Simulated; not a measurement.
# CaC, PBE0: a self-consistent calculation at fixed positions

Program: an electronic-structure code (development build), plane waves with its own PAW datasets. The cell is a known structure type with other elements put in, at an estimated volume. It was generated, and needn't be a real material.

## Input

Lengths are in Å, energies in eV and positions fractional. Keys for the starting density, mixing and convergence are left out.

```yaml
crystal:
  lattice:
    - [0.0, 2.542656, 2.542656]
    - [2.542656, 0.0, 2.542656]
    - [2.542656, 2.542656, 0.0]
  atoms:
    - { symbol: Ca, position: [0.0, 0.0, 0.0] }
    - { symbol: C, position: [0.5, 0.5, 0.5] }
kpoints:
  mp_grid: { grid: [4, 4, 4], shift: [0, 0, 0] }
magnetization:
  spin_polarized: false
scf:
  occupations: { method: fermi_dirac, width: 0.01 }
hamiltonian:
  pseudopotentials: { kind: paw }
  xc: pbe0
basis:
  ecutwfc: 420
```

## Result

The hybrid ran on the mesh above. Its free energy and density were then corrected to a 6×6×6 mesh, by adding the change that a PBE run showed between the two meshes.

- Free energy: -2065.4546 eV per cell, -1032.7273 eV per atom (its zero depends on the PAW datasets)
- Valence electrons: 14
- k-points at the start of the run: 8
- Spin: not polarised

Electrons near each atom are the smooth valence density's integral over a sphere (radii in Å: Ca 1.40, C 1.06). The spheres may overlap, only waves up to 11 Å⁻¹ are summed, and the values aren't ionic charges.

| Atom | Electrons |
|---|---|
| Ca 1 | 8.65 |
| C 2 | 3.36 |

Long-wave Fourier components of the smooth valence density, as its integral over the cell times exp(-iG·r), in electrons:

| h k l | d, Å | Re | Im |
|---|---|---|---|
| 0 0 1 | 2.936 | 3.29 | 0.00 |
| 0 1 0 | 2.936 | 3.29 | 0.00 |
| 1 0 0 | 2.936 | 3.29 | 0.00 |
| 1 1 1 | 2.936 | 3.29 | 0.00 |
| 0 1 1 | 2.543 | 6.65 | 0.00 |
| 1 0 1 | 2.543 | 6.65 | 0.00 |
| 1 1 0 | 2.543 | 6.65 | 0.00 |
| 0 1 -1 | 1.798 | 3.80 | 0.00 |
| 1 0 -1 | 1.798 | 3.80 | 0.00 |
| 1 1 2 | 1.798 | 3.80 | 0.00 |
| 1 2 1 | 1.798 | 3.80 | 0.00 |
| 1 -1 0 | 1.798 | 3.80 | 0.00 |
| 2 1 1 | 1.798 | 3.80 | 0.00 |
| 0 1 2 | 1.533 | 1.70 | 0.00 |

A later search on this cell and these settings reached a state 11 meV per atom lower, so the state above isn't the ground state.
